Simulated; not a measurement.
# H8Ba4, a composed functional: a self-consistent calculation at fixed positions

Program: an electronic-structure code (development build), plane waves with its own PAW datasets. The cell is a slab in vacuum. It was generated, and needn't be a real material.

## Input

Lengths are in Å, energies in eV and positions fractional. Keys for the starting density, mixing and convergence are left out.

```yaml
crystal:
  lattice:
    - [6.764309, 0.0, 0.0]
    - [0.062917, -7.884096, 0.0]
    - [0.0, 0.0, 19.52757719]
  atoms:
    - { symbol: H, position: [0.063492, 0.157279, 0.56471815] }
    - { symbol: H, position: [0.465697, 0.675141, 0.43528185] }
    - { symbol: H, position: [0.550521, 0.331432, 0.55354594] }
    - { symbol: H, position: [0.994554, 0.811603, 0.45053575] }
    - { symbol: Ba, position: [0.267739, 0.897296, 0.55133489] }
    - { symbol: Ba, position: [0.259997, 0.403393, 0.44429716] }
    - { symbol: Ba, position: [0.79833, 0.603502, 0.547285] }
    - { symbol: Ba, position: [0.757194, 0.073544, 0.44551444] }
    - { symbol: H, position: [0.664317, 0.905994, 0.55532459] }
    - { symbol: H, position: [0.869774, 0.405618, 0.4425615] }
    - { symbol: H, position: [0.147689, 0.58113, 0.55223323] }
    - { symbol: H, position: [0.380923, 0.06314, 0.44969414] }
kpoints:
  mp_grid: { grid: [3, 3, 1], shift: [0.5, 0.5, 0.0] }
magnetization:
  spin_polarized: false
scf:
  occupations: { method: fermi_dirac }
  lower_state_search: "off"
hamiltonian:
  pseudopotentials: { kind: paw }
  xc: { exchange: r2scan, correlation: pbe }
efield:
  axis: 3
  dipole_correction: true
basis:
  ecutwfc: 500
```

## Result

- Free energy: -23987.2183 eV per cell, -1998.9349 eV per atom (its zero depends on the PAW datasets)
- Energy extrapolated to zero smearing: -23987.2183 eV per cell
- Valence electrons: 48
- k-points at the start of the run: 5
- Spin: not polarised

Electrons near each atom are the smooth valence density's integral over a sphere (radii in Å: H 0.66, Ba 1.40). The spheres may overlap, only waves up to 11 Å⁻¹ are summed, and the values aren't ionic charges.

| Atom | Electrons |
|---|---|
| H 1 | 0.60 |
| H 2 | 0.60 |
| H 3 | 0.59 |
| H 4 | 0.62 |
| Ba 5 | 7.34 |
| Ba 6 | 7.31 |
| Ba 7 | 7.35 |
| Ba 8 | 7.32 |
| H 9 | 0.64 |
| H 10 | 0.63 |
| H 11 | 0.66 |
| H 12 | 0.64 |

Long-wave Fourier components of the smooth valence density, as its integral over the cell times exp(-iG·r), in electrons:

| h k l | d, Å | Re | Im |
|---|---|---|---|
| 0 0 1 | 19.528 | -44.4 | -0.60 |
| 0 0 2 | 9.764 | 34.6 | 0.93 |
| 0 1 0 | 7.884 | 0.62 | 1.75 |
| 0 1 1 | 7.311 | -5.11 | -1.53 |
| 0 1 -1 | 7.311 | 3.99 | -1.93 |
| 1 0 0 | 6.764 | 1.28 | -0.46 |
| 0 0 3 | 6.509 | -21.3 | -0.86 |
| 1 0 1 | 6.391 | -1.02 | 0.95 |
| 1 0 -1 | 6.391 | -1.41 | -0.23 |
| 0 1 2 | 6.134 | 8.52 | 1.41 |
| 0 1 -2 | 6.134 | -7.74 | 1.93 |
| 1 0 2 | 5.560 | 0.70 | -1.11 |
| 1 0 -2 | 5.560 | 1.35 | 0.93 |
| 1 1 0 | 5.154 | -2.40 | 1.72 |

This state isn't known to be the ground state.
